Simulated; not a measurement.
# Na7F8, PBE: a self-consistent calculation at fixed positions

Program: an electronic-structure code (development build), plane waves with its own PAW datasets. The cell is a crystal's, with a point defect. It was generated, and needn't be a real material.

## Input

Lengths are in Å, energies in eV and positions fractional. Keys for the starting density, mixing and convergence are left out.

```yaml
crystal:
  lattice:
    - [0.0, 4.63557753, 4.63557753]
    - [4.63557753, 0.0, 4.63557753]
    - [4.63557753, 4.63557753, 0.0]
  atoms:
    - { symbol: Na, position: [0.0, 0.0, 0.5] }
    - { symbol: Na, position: [0.0, 0.5, 0.0] }
    - { symbol: Na, position: [0.0, 0.5, 0.5] }
    - { symbol: Na, position: [0.5, 0.0, 0.0] }
    - { symbol: Na, position: [0.5, 0.0, 0.5] }
    - { symbol: Na, position: [0.5, 0.5, 0.0] }
    - { symbol: Na, position: [0.5, 0.5, 0.5] }
    - { symbol: F, position: [0.25, 0.25, 0.25] }
    - { symbol: F, position: [0.25, 0.25, 0.75], spin: 0.1667 }
    - { symbol: F, position: [0.25, 0.75, 0.25], spin: 0.1667 }
    - { symbol: F, position: [0.25, 0.75, 0.75], spin: 0.1667 }
    - { symbol: F, position: [0.75, 0.25, 0.25], spin: 0.1667 }
    - { symbol: F, position: [0.75, 0.25, 0.75], spin: 0.1667 }
    - { symbol: F, position: [0.75, 0.75, 0.25], spin: 0.1667 }
    - { symbol: F, position: [0.75, 0.75, 0.75] }
kpoints:
  mp_grid: { grid: [4, 4, 4], shift: [0.0, 0.0, 0.0] }
magnetization:
  spin_polarized: true
scf:
  occupations: { method: gaussian, width: 0.0574 }
hamiltonian:
  pseudopotentials: { kind: paw }
  xc: pbe
basis:
  ecutwfc: 420
```

## Result

- Free energy: -16886.7642 eV per cell, -1125.7843 eV per atom (its zero depends on the PAW datasets)
- Energy extrapolated to zero smearing: -16886.7478 eV per cell
- Valence electrons: 119
- k-points at the start of the run: 8
- Spin: collinear
- Total spin moment of the cell: about 1.0 μB

Electrons near each atom are the smooth valence density's integral over a sphere (radii in Å: Na 1.40, F 0.96). The spheres may overlap, only waves up to 11 Å⁻¹ are summed, and the values aren't ionic charges. The spin moments are the program's own, from other spheres that don't overlap.

| Atom | Electrons | Spin moment, μB |
|---|---|---|
| Na 1 | 8.43 | 0.00 |
| Na 2 | 8.43 | 0.00 |
| Na 3 | 8.43 | 0.00 |
| Na 4 | 8.43 | 0.00 |
| Na 5 | 8.43 | 0.00 |
| Na 6 | 8.43 | 0.00 |
| Na 7 | 8.45 | 0.00 |
| F 8 | 6.71 | 0.03 |
| F 9 | 6.65 | 0.15 |
| F 10 | 6.65 | 0.15 |
| F 11 | 6.65 | 0.15 |
| F 12 | 6.65 | 0.15 |
| F 13 | 6.65 | 0.15 |
| F 14 | 6.65 | 0.15 |
| F 15 | 6.71 | 0.03 |

Long-wave Fourier components of the smooth valence density, as its integral over the cell times exp(-iG·r), in electrons:

| h k l | d, Å | Re | Im |
|---|---|---|---|
| 0 0 1 | 5.353 | -7.82 | 0.00 |
| 0 1 0 | 5.353 | -7.82 | 0.00 |
| 1 0 0 | 5.353 | -7.82 | 0.00 |
| 1 1 1 | 5.353 | -7.82 | 0.00 |
| 0 1 1 | 4.636 | -7.67 | 0.00 |
| 1 0 1 | 4.636 | -7.67 | 0.00 |
| 1 1 0 | 4.636 | -7.67 | 0.00 |
| 0 1 -1 | 3.278 | -6.82 | 0.00 |
| 1 0 -1 | 3.278 | -6.82 | 0.00 |
| 1 1 2 | 3.278 | -6.82 | 0.00 |
| 1 2 1 | 3.278 | -6.82 | 0.00 |
| 1 -1 0 | 3.278 | -6.82 | 0.00 |
| 2 1 1 | 3.278 | -6.82 | 0.00 |
| 1 1 -1 | 2.795 | -6.45 | 0.00 |

This state isn't known to be the ground state.
